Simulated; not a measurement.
# Si2Rh4Ce2, PBE: a self-consistent calculation at fixed positions

Program: an electronic-structure code (development build), plane waves with its own PAW datasets. The cell is strained, with displaced atoms. It was generated, and needn't be a real material.

## Input

Lengths are in Å, energies in eV and positions fractional. Keys for the starting density, mixing and convergence are left out.

```yaml
crystal:
  lattice:
    - [4.357473, 0.066942, -0.05911]
    - [2.031892, -8.803151, -0.013954]
    - [0.059493, 0.007158, -4.184809]
  atoms:
    - { symbol: Si, position: [0.333808, 0.354759, 0.739302] }
    - { symbol: Si, position: [0.67776, 0.636701, 0.260532] }
    - { symbol: Rh, position: [0.746686, 0.49868, 0.738173] }
    - { symbol: Rh, position: [0.215729, 0.505536, 0.242407] }
    - { symbol: Ce, position: [0.097189, 0.796643, 0.716079] }
    - { symbol: Ce, position: [0.898326, 0.201628, 0.222195] }
    - { symbol: Rh, position: [0.459671, 0.088085, 0.764069] }
    - { symbol: Rh, position: [0.554566, 0.911554, 0.230329] }
kpoints:
  mp_grid: { grid: [4, 2, 4], shift: [0.5, 0.0, 0.5] }
magnetization:
  spin_polarized: false
scf:
  occupations: { method: fermi_dirac }
  lower_state_search: "off"
hamiltonian:
  pseudopotentials: { kind: paw }
  xc: pbe
basis:
  ecutwfc: 420
```

## Result

- Free energy: -40041.3725 eV per cell, -5005.1716 eV per atom (its zero depends on the PAW datasets)
- Energy extrapolated to zero smearing: -40041.1063 eV per cell
- Valence electrons: 100
- k-points at the start of the run: 16
- Spin: not polarised

Electrons near each atom are the smooth valence density's integral over a sphere (radii in Å: Si 1.40, Rh 1.40, Ce 1.40). The spheres may overlap, only waves up to 11 Å⁻¹ are summed, and the values aren't ionic charges.

| Atom | Electrons |
|---|---|
| Si 1 | 3.64 |
| Si 2 | 3.74 |
| Rh 3 | 16.37 |
| Rh 4 | 16.35 |
| Ce 5 | 9.23 |
| Ce 6 | 9.23 |
| Rh 7 | 16.33 |
| Rh 8 | 16.29 |

Long-wave Fourier components of the smooth valence density, as its integral over the cell times exp(-iG·r), in electrons:

| h k l | d, Å | Re | Im |
|---|---|---|---|
| 0 1 0 | 8.833 | -2.97 | 0.37 |
| 0 2 0 | 4.417 | 26.0 | -0.89 |
| 1 0 0 | 4.260 | -13.5 | 1.70 |
| 1 1 0 | 4.197 | -18.2 | 1.16 |
| 0 0 1 | 4.184 | 1.91 | -0.04 |
| 0 1 -1 | 3.785 | -2.01 | -2.15 |
| 0 1 1 | 3.777 | 7.44 | -2.03 |
| 1 -1 0 | 3.556 | -19.4 | 0.12 |
| 1 2 0 | 3.449 | -16.0 | 0.78 |
| 0 2 -1 | 3.042 | -10.2 | -0.64 |
| 0 2 1 | 3.033 | 12.0 | -0.81 |
| 1 0 1 | 3.027 | -9.93 | -2.98 |
| 1 1 1 | 3.002 | 6.12 | 2.61 |
| 0 3 0 | 2.944 | -28.1 | 0.87 |

This state isn't known to be the ground state.
